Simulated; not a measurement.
# SCe, a composed functional: a self-consistent calculation at fixed positions

Program: an electronic-structure code (development build), plane waves with its own PAW datasets. The cell is a known structure type with other elements put in, at an estimated volume. It was generated, and needn't be a real material.

## Input

Lengths are in Å, energies in eV and positions fractional. Keys for the starting density, mixing and convergence are left out.

```yaml
crystal:
  lattice:
    - [0.0, 2.900689, 2.900689]
    - [2.900689, 0.0, 2.900689]
    - [2.900689, 2.900689, 0.0]
  atoms:
    - { symbol: S, position: [0.5, 0.5, 0.5] }
    - { symbol: Ce, position: [0.0, 0.0, 0.0], spin: 1.0 }
kpoints:
  mp_grid: { grid: [5, 5, 5], shift: [0, 0, 0] }
magnetization:
  spin_polarized: true
scf:
  occupations: { method: cold, width: 0.1988 }
hamiltonian:
  pseudopotentials: { kind: paw }
  xc: { exchange: pbe, correlation: pbe, exx: { coeff: 0.303 } }
basis:
  ecutwfc: 420
```

## Result

- Free energy: -7485.9600 eV per cell, -3742.9800 eV per atom (its zero depends on the PAW datasets)
- Energy extrapolated to zero smearing: -7485.9582 eV per cell
- Valence electrons: 18
- k-points at the start of the run: 10
- Spin: collinear
- Total spin moment of the cell: about 1.2 μB

Electrons near each atom are the smooth valence density's integral over a sphere (radii in Å: S 1.32, Ce 1.40). The spheres may overlap, only waves up to 11 Å⁻¹ are summed, and the values aren't ionic charges. The spin moments are the program's own, from other spheres that don't overlap.

| Atom | Electrons | Spin moment, μB |
|---|---|---|
| S 1 | 5.49 | 0.00 |
| Ce 2 | 9.31 | 1.02 |

Long-wave Fourier components of the smooth valence density, as its integral over the cell times exp(-iG·r), in electrons:

| h k l | d, Å | Re | Im |
|---|---|---|---|
| 0 1 0 | 3.349 | 2.24 | 0.00 |
| 1 0 0 | 3.349 | 2.24 | 0.00 |
| 0 0 1 | 3.349 | 2.24 | 0.00 |
| 1 1 1 | 3.349 | 2.24 | 0.00 |
| 0 1 1 | 2.901 | 6.79 | 0.00 |
| 1 0 1 | 2.901 | 6.79 | 0.00 |
| 1 1 0 | 2.901 | 6.79 | 0.00 |
| 1 -1 0 | 2.051 | 2.62 | 0.00 |
| 0 1 -1 | 2.051 | 2.62 | 0.00 |
| 1 0 -1 | 2.051 | 2.62 | 0.00 |
| 1 2 1 | 2.051 | 2.62 | 0.00 |
| 2 1 1 | 2.051 | 2.62 | 0.00 |
| 1 1 2 | 2.051 | 2.62 | 0.00 |
| 1 -1 1 | 1.749 | 0.39 | 0.00 |

This state isn't known to be the ground state. An open f shell has many self-consistent states, and a run often ends in a higher one.
